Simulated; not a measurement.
# Ba2Mg2F8, PBE: a self-consistent calculation at fixed positions

Program: an electronic-structure code (development build), plane waves with its own PAW datasets. The cell is strained, with displaced atoms. It was generated, and needn't be a real material.

## Input

Lengths are in Å, energies in eV and positions fractional. Keys for the starting density, mixing and convergence are left out.

```yaml
crystal:
  lattice:
    - [4.12676, -0.002565, 0.013516]
    - [2.06789, -7.192722, -0.037359]
    - [-0.01906, -0.035382, -5.772733]
  atoms:
    - { symbol: Ba, position: [0.850447, 0.296613, 0.473949] }
    - { symbol: Ba, position: [0.139844, 0.716209, 0.973162] }
    - { symbol: Mg, position: [0.406371, 0.169972, 0.99703] }
    - { symbol: Mg, position: [0.594751, 0.832228, 0.514639] }
    - { symbol: F, position: [0.288585, 0.397672, 0.188179] }
    - { symbol: F, position: [0.680288, 0.622967, 0.719634] }
    - { symbol: F, position: [0.349081, 0.334167, 0.722267] }
    - { symbol: F, position: [0.647893, 0.666755, 0.257904] }
    - { symbol: F, position: [0.468481, 0.04145, 0.316086] }
    - { symbol: F, position: [0.520148, 0.95768, 0.824088] }
    - { symbol: F, position: [0.875429, 0.167018, 0.001125] }
    - { symbol: F, position: [0.058062, 0.830156, 0.493446] }
kpoints:
  mp_grid: { grid: [5, 3, 3], shift: [0.5, 0.5, 0.5] }
magnetization:
  spin_polarized: false
scf:
  occupations: { method: fermi_dirac }
  lower_state_search: "off"
hamiltonian:
  pseudopotentials: { kind: paw }
  xc: pbe
basis:
  ecutwfc: 420
```

## Result

- Free energy: -22235.2976 eV per cell, -1852.9415 eV per atom (its zero depends on the PAW datasets)
- Energy extrapolated to zero smearing: -22235.2976 eV per cell
- Valence electrons: 96
- k-points at the start of the run: 23
- Spin: not polarised

Electrons near each atom are the smooth valence density's integral over a sphere (radii in Å: Ba 1.40, Mg 1.40, F 0.96). The spheres may overlap, only waves up to 11 Å⁻¹ are summed, and the values aren't ionic charges.

| Atom | Electrons |
|---|---|
| Ba 1 | 7.36 |
| Ba 2 | 7.36 |
| Mg 3 | 10.10 |
| Mg 4 | 10.27 |
| F 5 | 6.74 |
| F 6 | 6.76 |
| F 7 | 6.75 |
| F 8 | 6.75 |
| F 9 | 6.76 |
| F 10 | 6.79 |
| F 11 | 6.74 |
| F 12 | 6.74 |

Long-wave Fourier components of the smooth valence density, as its integral over the cell times exp(-iG·r), in electrons:

| h k l | d, Å | Re | Im |
|---|---|---|---|
| 0 1 0 | 7.191 | 7.47 | 0.92 |
| 0 0 1 | 5.772 | 0.10 | 0.76 |
| 0 1 1 | 4.529 | -1.79 | -13.9 |
| 0 1 -1 | 4.475 | 2.55 | -14.9 |
| 1 1 0 | 3.968 | -18.7 | 1.84 |
| 1 0 0 | 3.965 | -20.2 | 1.53 |
| 0 2 0 | 3.595 | -16.0 | 0.49 |
| 1 0 -1 | 3.283 | 1.32 | -8.22 |
| 1 1 -1 | 3.274 | 0.95 | 10.1 |
| 1 1 1 | 3.265 | 1.23 | 8.93 |
| 1 0 1 | 3.254 | -2.86 | -11.7 |
| 1 2 0 | 3.130 | 3.58 | -0.27 |
| 1 -1 0 | 3.126 | 4.38 | 0.77 |
| 0 2 1 | 3.069 | -2.88 | -21.9 |

This state isn't known to be the ground state.
